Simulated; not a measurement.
# Ru2TbSi2, r2SCAN: a self-consistent calculation at fixed positions

Program: an electronic-structure code (development build), plane waves with its own PAW datasets. The cell is a known structure type with other elements put in, at an estimated volume. It was generated, and needn't be a real material.

## Input

Lengths are in Å, energies in eV and positions fractional. Keys for the starting density, mixing and convergence are left out.

```yaml
crystal:
  lattice:
    - [0.0, 4.019631, 0.0]
    - [4.019631, 0.0, 0.0]
    - [2.009816, 2.009816, -4.844275]
  atoms:
    - { symbol: Ru, position: [0.75, 0.25, 0.5] }
    - { symbol: Ru, position: [0.25, 0.75, 0.5] }
    - { symbol: Tb, position: [0.0, 0.0, 0.0] }
    - { symbol: Si, position: [0.372, 0.372, 0.256] }
    - { symbol: Si, position: [0.628, 0.628, 0.744] }
kpoints:
  mp_grid: { grid: [5, 5, 4], shift: [0.0, 0.0, 0.0] }
magnetization:
  spin_polarized: false
scf:
  occupations: { method: fermi_dirac, width: 0.0118 }
  lower_state_search: standard
hamiltonian:
  pseudopotentials: { kind: paw }
  xc: r2scan
basis:
  ecutwfc: 500
```

## Result

- Free energy: -23015.1961 eV per cell, -4603.0392 eV per atom (its zero depends on the PAW datasets)
- Energy extrapolated to zero smearing: -23015.1956 eV per cell
- Valence electrons: 59
- k-points at the start of the run: 33
- Spin: not polarised

Electrons near each atom are the smooth valence density's integral over a sphere (radii in Å: Ru 1.40, Tb 1.40, Si 1.40). The spheres may overlap, only waves up to 11 Å⁻¹ are summed, and the values aren't ionic charges.

| Atom | Electrons |
|---|---|
| Ru 1 | 15.68 |
| Ru 2 | 15.68 |
| Tb 3 | 16.82 |
| Si 4 | 4.21 |
| Si 5 | 4.21 |

Long-wave Fourier components of the smooth valence density, as its integral over the cell times exp(-iG·r), in electrons:

| h k l | d, Å | Re | Im |
|---|---|---|---|
| 0 0 1 | 4.844 | -11.2 | 0.00 |
| 0 1 0 | 3.713 | 10.9 | 0.00 |
| 1 0 0 | 3.713 | 10.9 | 0.00 |
| 0 1 1 | 3.713 | 10.9 | 0.00 |
| 1 0 1 | 3.713 | 10.9 | 0.00 |
| 1 1 1 | 2.842 | -5.49 | 0.00 |
| 1 -1 0 | 2.842 | -5.50 | 0.00 |
| 0 1 2 | 2.518 | 10.8 | 0.00 |
| 0 1 -1 | 2.518 | 10.8 | 0.00 |
| 1 0 2 | 2.518 | 10.8 | 0.00 |
| 1 0 -1 | 2.518 | 10.8 | 0.00 |
| 1 1 0 | 2.451 | 25.1 | 0.00 |
| 1 1 2 | 2.451 | 25.1 | 0.00 |
| 1 -1 1 | 2.451 | 25.1 | 0.00 |

This state isn't known to be the ground state.
